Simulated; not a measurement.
# AuNaBa4O8, r2SCAN: a self-consistent calculation at fixed positions

Program: an electronic-structure code (development build), plane waves with its own PAW datasets. The cell is strained, with displaced atoms. It was generated, and needn't be a real material.

## Input

Lengths are in Å, energies in eV and positions fractional. Keys for the starting density, mixing and convergence are left out.

```yaml
crystal:
  lattice:
    - [-0.065466, 5.982379, 0.024266]
    - [5.906917, -0.065466, 0.078535]
    - [2.818958, 2.927011, -7.745193]
  atoms:
    - { symbol: Au, position: [0.003411, 0.998146, 0.003136] }
    - { symbol: Na, position: [0.501792, 0.50267, 0.99987] }
    - { symbol: Ba, position: [0.616259, 0.119849, 0.764971] }
    - { symbol: Ba, position: [0.115612, 0.617499, 0.763319] }
    - { symbol: Ba, position: [0.382816, 0.881139, 0.234934] }
    - { symbol: Ba, position: [0.883555, 0.382902, 0.234989] }
    - { symbol: O, position: [0.348165, 0.350667, 0.300009] }
    - { symbol: O, position: [0.651132, 0.653468, 0.698978] }
    - { symbol: O, position: [0.257989, 0.255136, 0.484365] }
    - { symbol: O, position: [0.740409, 0.745648, 0.515363] }
    - { symbol: O, position: [0.236838, 0.235907, 0.997471] }
    - { symbol: O, position: [0.232218, 0.767645, 0.001998] }
    - { symbol: O, position: [0.766578, 0.765083, 0.997349] }
    - { symbol: O, position: [0.76438, 0.230635, 0.002369] }
kpoints:
  mp_grid: { grid: [3, 3, 3], shift: [0.0, 0.0, 0.5] }
magnetization:
  spin_polarized: false
scf:
  occupations: { method: fermi_dirac, width: 0.0225 }
  lower_state_search: "off"
hamiltonian:
  pseudopotentials: { kind: paw }
  xc: r2scan
total_charge: 1
basis:
  ecutwfc: 500
```

## Result

- Free energy: -43070.2777 eV per cell, -3076.4484 eV per atom (its zero depends on the PAW datasets)
- Energy extrapolated to zero smearing: -43070.2602 eV per cell
- Valence electrons: 115
- k-points at the start of the run: 14
- Spin: not polarised

Electrons near each atom are the smooth valence density's integral over a sphere (radii in Å: Au 1.40, Na 1.40, Ba 1.40, O 0.95). The spheres may overlap, only waves up to 11 Å⁻¹ are summed, and the values aren't ionic charges.

| Atom | Electrons |
|---|---|
| Au 1 | 18.46 |
| Na 2 | 8.60 |
| Ba 3 | 7.31 |
| Ba 4 | 7.30 |
| Ba 5 | 7.31 |
| Ba 6 | 7.31 |
| O 7 | 5.65 |
| O 8 | 5.66 |
| O 9 | 5.58 |
| O 10 | 5.59 |
| O 11 | 5.69 |
| O 12 | 5.69 |
| O 13 | 5.67 |
| O 14 | 5.66 |

Long-wave Fourier components of the smooth valence density, as its integral over the cell times exp(-iG·r), in electrons:

| h k l | d, Å | Re | Im |
|---|---|---|---|
| 0 0 1 | 7.794 | 37.4 | -0.33 |
| 1 0 0 | 5.600 | 3.24 | -0.26 |
| 0 1 0 | 5.571 | 3.52 | 0.39 |
| 1 0 1 | 5.568 | 3.10 | -0.55 |
| 0 1 1 | 5.474 | 3.18 | 0.00 |
| 1 -1 0 | 4.249 | 21.1 | -0.45 |
| 1 1 1 | 4.156 | 21.1 | -0.74 |
| 0 1 -1 | 3.953 | 19.7 | 0.39 |
| 1 0 -1 | 3.939 | 19.8 | 0.12 |
| 1 0 2 | 3.906 | 19.4 | -0.73 |
| 0 0 2 | 3.897 | 24.0 | -0.63 |
| 0 1 2 | 3.850 | 19.9 | -0.27 |
| 1 -1 1 | 3.751 | 6.43 | -0.65 |
| 1 -1 -1 | 3.711 | 6.00 | -0.69 |

This state isn't known to be the ground state.
